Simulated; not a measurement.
# SbS4Na3, a composed functional: a self-consistent calculation at fixed positions

Program: an electronic-structure code (development build), plane waves with its own PAW datasets. The cell is a known structure type with other elements put in, then strained and with its atoms displaced. It was generated, and needn't be a real material.

## Input

Lengths are in Å, energies in eV and positions fractional. Keys for the starting density, mixing and convergence are left out.

```yaml
crystal:
  lattice:
    - [-3.576702, 3.594457, 3.597485]
    - [3.578941, -3.596367, 3.601634]
    - [3.590696, 3.610361, -3.599395]
  atoms:
    - { symbol: Sb, position: [0.999146, 0.99645, 0.998877] }
    - { symbol: S, position: [0.382145, 0.38014, 0.379839] }
    - { symbol: S, position: [0.619386, 0.005192, 0.00897] }
    - { symbol: S, position: [0.002643, 0.994423, 0.618133] }
    - { symbol: S, position: [0.003708, 0.618007, 0.004264] }
    - { symbol: Na, position: [0.995422, 0.502685, 0.49687] }
    - { symbol: Na, position: [0.500888, 0.998263, 0.499419] }
    - { symbol: Na, position: [0.489593, 0.499737, 0.000969] }
kpoints:
  mp_grid: { grid: [4, 4, 4], shift: [0.0, 0.5, 0.0] }
magnetization:
  spin_polarized: false
scf:
  occupations: { method: fermi_dirac }
  lower_state_search: "off"
hamiltonian:
  pseudopotentials: { kind: paw }
  xc: { exchange: r2scan, correlation: pbesol }
basis:
  ecutwfc: 500
```

## Result

- Free energy: -14621.9666 eV per cell, -1827.7458 eV per atom (its zero depends on the PAW datasets)
- Energy extrapolated to zero smearing: -14621.9666 eV per cell
- Valence electrons: 66
- k-points at the start of the run: 32
- Spin: not polarised

Electrons near each atom are the smooth valence density's integral over a sphere (radii in Å: Sb 1.40, S 1.32, Na 1.40). The spheres may overlap, only waves up to 11 Å⁻¹ are summed, and the values aren't ionic charges.

| Atom | Electrons |
|---|---|
| Sb 1 | 13.18 |
| S 2 | 5.34 |
| S 3 | 5.33 |
| S 4 | 5.34 |
| S 5 | 5.34 |
| Na 6 | 8.20 |
| Na 7 | 8.19 |
| Na 8 | 8.19 |

Long-wave Fourier components of the smooth valence density, as the integral over the cell of the density times exp(-iG·r), in electrons:

| h k l | d, Å | Re | Im |
|---|---|---|---|
| 0 1 -1 | 5.094 | 6.54 | -0.34 |
| 0 0 1 | 5.092 | 6.54 | -0.58 |
| 1 0 0 | 5.091 | 6.53 | -0.33 |
| 0 1 0 | 5.082 | 6.52 | 0.44 |
| 1 0 -1 | 5.079 | 6.30 | -0.88 |
| 1 -1 0 | 5.072 | 6.32 | -0.23 |
| 1 -1 1 | 3.602 | 21.1 | 1.02 |
| 1 1 -1 | 3.600 | 21.0 | 0.59 |
| 1 -1 -1 | 3.585 | 20.8 | 0.28 |
| 0 1 -2 | 2.943 | 0.82 | 6.72 |
| 1 0 1 | 2.942 | 1.12 | 5.61 |
| 1 1 0 | 2.939 | 1.07 | 6.93 |
| 1 1 -2 | 2.939 | 0.73 | 6.81 |
| 0 2 -1 | 2.937 | 1.19 | -5.72 |

This state isn't known to be the ground state.
